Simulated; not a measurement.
# Hg2Cd8PdRb2, a composed functional: a self-consistent calculation at fixed positions

Program: an electronic-structure code (development build), plane waves with its own PAW datasets. The cell is a known structure type with other elements put in, at an estimated volume. It was generated, and needn't be a real material.

## Input

Lengths are in Å, energies in eV and positions fractional. Keys for the starting density, mixing and convergence are left out.

```yaml
crystal:
  lattice:
    - [5.590409, 3.329761, 0.0]
    - [5.590409, -3.329761, 0.0]
    - [3.278618, 0.0, -9.027531]
  atoms:
    - { symbol: Hg, position: [0.1336, 0.1336, 0.6018] }
    - { symbol: Hg, position: [0.8664, 0.8664, 0.3982] }
    - { symbol: Cd, position: [0.9191, 0.9191, 0.691] }
    - { symbol: Cd, position: [0.0809, 0.0809, 0.309] }
    - { symbol: Cd, position: [0.8981, 0.3693, 0.865] }
    - { symbol: Cd, position: [0.6307, 0.1019, 0.135] }
    - { symbol: Cd, position: [0.1019, 0.6307, 0.135] }
    - { symbol: Cd, position: [0.3693, 0.8981, 0.865] }
    - { symbol: Pd, position: [0.0, 0.0, 0.0] }
    - { symbol: Rb, position: [0.3732, 0.3732, 0.8335] }
    - { symbol: Rb, position: [0.6268, 0.6268, 0.1665] }
    - { symbol: Cd, position: [0.3472, 0.3472, 0.499] }
    - { symbol: Cd, position: [0.6528, 0.6528, 0.501] }
kpoints:
  mp_grid: { grid: [3, 3, 2], shift: [0.0, 0.0, 0.5] }
magnetization:
  spin_polarized: false
scf:
  occupations: { method: fermi_dirac }
  lower_state_search: "off"
hamiltonian:
  pseudopotentials: { kind: paw }
  xc: { exchange: r2scan, correlation: pbe }
basis:
  ecutwfc: 500
```

## Result

- Free energy: -107323.6758 eV per cell, -8255.6674 eV per atom (its zero depends on the PAW datasets)
- Energy extrapolated to zero smearing: -107323.5744 eV per cell
- Valence electrons: 236
- k-points at the start of the run: 6
- Spin: not polarised

Electrons near each atom are the smooth valence density's integral over a sphere (radii in Å: Hg 1.40, Cd 1.40, Pd 1.40, Rb 1.40). The spheres may overlap, only waves up to 11 Å⁻¹ are summed, and the values aren't ionic charges.

| Atom | Electrons |
|---|---|
| Hg 1 | 19.11 |
| Hg 2 | 19.11 |
| Cd 3 | 18.95 |
| Cd 4 | 18.95 |
| Cd 5 | 18.99 |
| Cd 6 | 18.99 |
| Cd 7 | 18.99 |
| Cd 8 | 18.99 |
| Pd 9 | 18.19 |
| Rb 10 | 7.56 |
| Rb 11 | 7.56 |
| Cd 12 | 18.96 |
| Cd 13 | 18.96 |

Long-wave Fourier components of the smooth valence density, as its integral over the cell times exp(-iG·r), in electrons:

| h k l | d, Å | Re | Im |
|---|---|---|---|
| 0 0 1 | 9.027 | -6.60 | 0.00 |
| 0 1 0 | 5.625 | 44.2 | 0.00 |
| 1 0 0 | 5.625 | 44.2 | 0.00 |
| 1 1 1 | 5.416 | 51.9 | 0.00 |
| 1 1 0 | 5.255 | 10.4 | 0.00 |
| 0 1 1 | 5.222 | 15.3 | 0.00 |
| 1 0 1 | 5.222 | 15.3 | 0.00 |
| 0 0 2 | 4.514 | 18.5 | 0.00 |
| 0 1 -1 | 4.425 | -5.17 | 0.00 |
| 1 0 -1 | 4.425 | -5.17 | 0.00 |
| 1 1 2 | 4.207 | 32.9 | 0.00 |
| 1 1 -1 | 3.988 | -13.8 | 0.00 |
| 0 1 2 | 3.884 | -15.0 | 0.00 |
| 1 0 2 | 3.884 | -15.0 | 0.00 |

This state isn't known to be the ground state.
